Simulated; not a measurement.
# Cu2Y2Ge2, PBE0: a self-consistent calculation at fixed positions

Program: an electronic-structure code (development build), plane waves with its own PAW datasets. The cell is a known structure type with other elements put in, then strained and with its atoms displaced. It was generated, and needn't be a real material.

## Input

Lengths are in Å, energies in eV and positions fractional. Keys for the starting density, mixing and convergence are left out.

```yaml
crystal:
  lattice:
    - [2.222667, 3.797396, 0.025289]
    - [-2.143214, 3.751523, -0.006401]
    - [0.05294, 0.018218, 7.196487]
  atoms:
    - { symbol: Cu, position: [0.348841, 0.288308, 0.710515], spin: 1.0 }
    - { symbol: Cu, position: [0.64742, 0.690253, 0.225487], spin: -1.0 }
    - { symbol: "Y", position: [0.990299, 0.015345, 0.987193] }
    - { symbol: "Y", position: [0.990789, 0.982503, 0.488962] }
    - { symbol: Ge, position: [0.310618, 0.35, 0.273191] }
    - { symbol: Ge, position: [0.640306, 0.672454, 0.769579] }
kpoints:
  mp_grid: { grid: [3, 3, 2], shift: [0, 0, 0] }
magnetization:
  spin_polarized: true
scf:
  occupations: { method: cold, width: 0.0207 }
hamiltonian:
  pseudopotentials: { kind: paw }
  xc: pbe0
basis:
  ecutwfc: 420
```

## Result

The hybrid ran on the mesh above. Its free energy and density were then corrected to a 5×5×3 mesh, by adding the change that a PBE run showed between the two meshes.

- Free energy: -29546.3249 eV per cell, -4924.3875 eV per atom (its zero depends on the PAW datasets)
- Valence electrons: 88
- k-points at the start of the run: 10
- Spin: collinear
- Total spin moment of the cell: about 0.0 μB

Electrons near each atom are the smooth valence density's integral over a sphere (radii in Å: Cu 1.40, Y 1.40, Ge 1.40). The spheres may overlap, only waves up to 11 Å⁻¹ are summed, and the values aren't ionic charges. The spin moments are the program's own, from other spheres that don't overlap.

| Atom | Electrons | Spin moment, μB |
|---|---|---|
| Cu 1 | 18.65 | -0.02 |
| Cu 2 | 18.65 | -0.02 |
| Y 3 | 8.79 | -0.06 |
| Y 4 | 8.82 | -0.05 |
| Ge 5 | 13.10 | 0.00 |
| Ge 6 | 13.10 | 0.00 |

Long-wave Fourier components of the smooth valence density, as the integral over the cell of the density times exp(-iG·r), in electrons:

| h k l | d, Å | Re | Im |
|---|---|---|---|
| 0 0 1 | 7.196 | -1.97 | -0.19 |
| 1 0 0 | 3.813 | -16.8 | -1.16 |
| 1 1 0 | 3.774 | -15.8 | -1.47 |
| 0 1 0 | 3.745 | -8.23 | 0.26 |
| 0 0 2 | 3.598 | -37.0 | -4.65 |
| 1 0 1 | 3.391 | 7.26 | 5.19 |
| 1 1 1 | 3.349 | -4.35 | -8.70 |
| 1 0 -1 | 3.349 | -6.27 | 9.57 |
| 0 1 -1 | 3.336 | -11.0 | 3.71 |
| 1 1 -1 | 3.336 | 7.55 | -8.34 |
| 0 1 1 | 3.308 | 11.6 | 10.2 |
| 1 0 2 | 2.637 | 30.9 | 6.39 |
| 1 1 2 | 2.610 | 32.1 | 8.77 |
| 0 1 -2 | 2.608 | 27.4 | -2.89 |

This state isn't known to be the ground state. The atoms' spin moments are those before the correction to the finer mesh.
